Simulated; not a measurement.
# Rh2Ga3VCl2, r2SCAN: a self-consistent calculation at fixed positions

Program: an electronic-structure code (development build), plane waves with its own PAW datasets. The cell is a stack of two films. It was generated, and needn't be a real material.

## Input

Lengths are in Å, energies in eV and positions fractional. Keys for the starting density, mixing and convergence are left out.

```yaml
crystal:
  lattice:
    - [6.214194, 0.134948, -0.140447]
    - [0.583458, -3.79143, -0.039407]
    - [-0.147476, 0.041882, 6.60237]
  atoms:
    - { symbol: Rh, position: [0.016222, 0.271624, 0.368708], spin: 1.0 }
    - { symbol: Rh, position: [0.295109, 0.642064, 0.388199], spin: 1.0 }
    - { symbol: Ga, position: [0.983014, 0.777924, 0.127221] }
    - { symbol: Ga, position: [0.344482, 0.108691, 0.108564] }
    - { symbol: Ga, position: [0.631187, 0.472015, 0.145912] }
    - { symbol: V, position: [0.356437, 0.262068, 0.75524], spin: 2.0 }
    - { symbol: Cl, position: [0.619598, 0.7709, 0.902972] }
    - { symbol: Cl, position: [0.113329, 0.75793, 0.614806] }
kpoints:
  mp_grid: { grid: [3, 5, 3], shift: [0.5, 0.5, 0.5] }
magnetization:
  spin_polarized: true
scf:
  occupations: { method: fermi_dirac, width: 0.0203 }
hamiltonian:
  pseudopotentials: { kind: paw }
  xc: r2scan
basis:
  ecutwfc: 500
```

## Result

- Free energy: -29282.0351 eV per cell, -3660.2544 eV per atom (its zero depends on the PAW datasets)
- Energy extrapolated to zero smearing: -29282.0319 eV per cell
- Valence electrons: 100
- k-points at the start of the run: 23
- Spin: collinear
- Total spin moment of the cell: about 2.1 μB

Electrons near each atom are the smooth valence density's integral over a sphere (radii in Å: Rh 1.40, Ga 1.40, V 1.40, Cl 1.28). The spheres may overlap, only waves up to 11 Å⁻¹ are summed, and the values aren't ionic charges. The spin moments are the program's own, from other spheres that don't overlap.

| Atom | Electrons | Spin moment, μB |
|---|---|---|
| Rh 1 | 16.44 | -0.31 |
| Rh 2 | 17.05 | -0.22 |
| Ga 3 | 12.15 | -0.03 |
| Ga 4 | 12.33 | -0.01 |
| Ga 5 | 12.57 | -0.01 |
| V 6 | 11.95 | 2.37 |
| Cl 7 | 6.56 | -0.01 |
| Cl 8 | 6.90 | -0.03 |

Long-wave Fourier components of the smooth valence density, as its integral over the cell times exp(-iG·r), in electrons:

| h k l | d, Å | Re | Im |
|---|---|---|---|
| 0 0 1 | 6.597 | 3.30 | -27.7 |
| 1 0 0 | 6.158 | 1.04 | -24.8 |
| 1 0 -1 | 4.600 | -14.5 | 26.4 |
| 1 0 1 | 4.409 | -13.6 | 2.92 |
| 0 1 0 | 3.803 | -9.93 | -1.66 |
| 1 1 0 | 3.442 | 0.16 | 0.53 |
| 0 1 -1 | 3.315 | 5.12 | -5.66 |
| 0 0 2 | 3.298 | -6.96 | -4.67 |
| 0 1 1 | 3.275 | 11.0 | 8.69 |
| 1 1 -1 | 3.099 | -1.40 | 13.0 |
| 2 0 0 | 3.079 | 5.03 | 6.21 |
| 1 -1 0 | 3.062 | 8.70 | -10.5 |
| 1 1 1 | 3.007 | -22.6 | -10.1 |
| 1 0 -2 | 2.961 | -4.03 | -2.18 |

This state isn't known to be the ground state.
